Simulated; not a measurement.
# H2BaGa2Ru, PBE: a self-consistent calculation at fixed positions

Program: an electronic-structure code (development build), plane waves with its own PAW datasets. The cell is a crystal's, with a point defect. It was generated, and needn't be a real material.

## Input

Lengths are in Å, energies in eV and positions fractional. Keys for the starting density, mixing and convergence are left out.

```yaml
crystal:
  lattice:
    - [2.449964, 4.171673, -0.025555]
    - [-2.406291, 4.146459, -0.008871]
    - [-0.018049, -0.021502, 5.061463]
  atoms:
    - { symbol: H, position: [0.326334, 0.317694, 0.10876] }
    - { symbol: H, position: [0.664271, 0.669795, 0.886781] }
    - { symbol: Ba, position: [0.995589, 0.984583, 0.999847] }
    - { symbol: Ga, position: [0.33454, 0.319801, 0.470257] }
    - { symbol: Ga, position: [0.665395, 0.659048, 0.538451] }
    - { symbol: Ru, position: [0.826563, 0.254392, 0.500966] }
kpoints:
  mp_grid: { grid: [4, 4, 4], shift: [0.5, 0.5, 0.0] }
magnetization:
  spin_polarized: false
scf:
  occupations: { method: fermi_dirac, width: 0.0103 }
  lower_state_search: "off"
hamiltonian:
  pseudopotentials: { kind: paw }
  xc: pbe
basis:
  ecutwfc: 420
```

## Result

- Free energy: -19418.1946 eV per cell, -3236.3658 eV per atom (its zero depends on the PAW datasets)
- Energy extrapolated to zero smearing: -19418.1938 eV per cell
- Valence electrons: 54
- k-points at the start of the run: 32
- Spin: not polarised

Electrons near each atom are the smooth valence density's integral over a sphere (radii in Å: H 0.66, Ba 1.40, Ga 1.40, Ru 1.40). The spheres may overlap, only waves up to 11 Å⁻¹ are summed, and the values aren't ionic charges.

| Atom | Electrons |
|---|---|
| H 1 | 0.64 |
| H 2 | 0.64 |
| Ba 3 | 7.51 |
| Ga 4 | 12.28 |
| Ga 5 | 14.43 |
| Ru 6 | 16.66 |

Long-wave Fourier components of the smooth valence density, as its integral over the cell times exp(-iG·r), in electrons:

| h k l | d, Å | Re | Im |
|---|---|---|---|
| 0 0 1 | 5.061 | -27.2 | 0.67 |
| 1 0 0 | 4.213 | -0.33 | 11.2 |
| 0 1 0 | 4.175 | -5.91 | -12.6 |
| 1 1 0 | 4.159 | 4.50 | -6.13 |
| 1 0 -1 | 3.254 | 12.3 | -8.94 |
| 1 1 -1 | 3.226 | -0.87 | 6.05 |
| 0 1 1 | 3.223 | 8.32 | 11.0 |
| 1 0 1 | 3.222 | 3.49 | -9.42 |
| 0 1 -1 | 3.218 | 16.8 | 12.0 |
| 1 1 1 | 3.200 | 7.63 | 6.14 |
| 0 0 2 | 2.531 | 25.6 | -0.93 |
| 1 -1 0 | 2.428 | 12.1 | 2.07 |
| 2 1 0 | 2.419 | 25.4 | 5.71 |
| 1 2 0 | 2.397 | 14.8 | -3.80 |

This state isn't known to be the ground state.
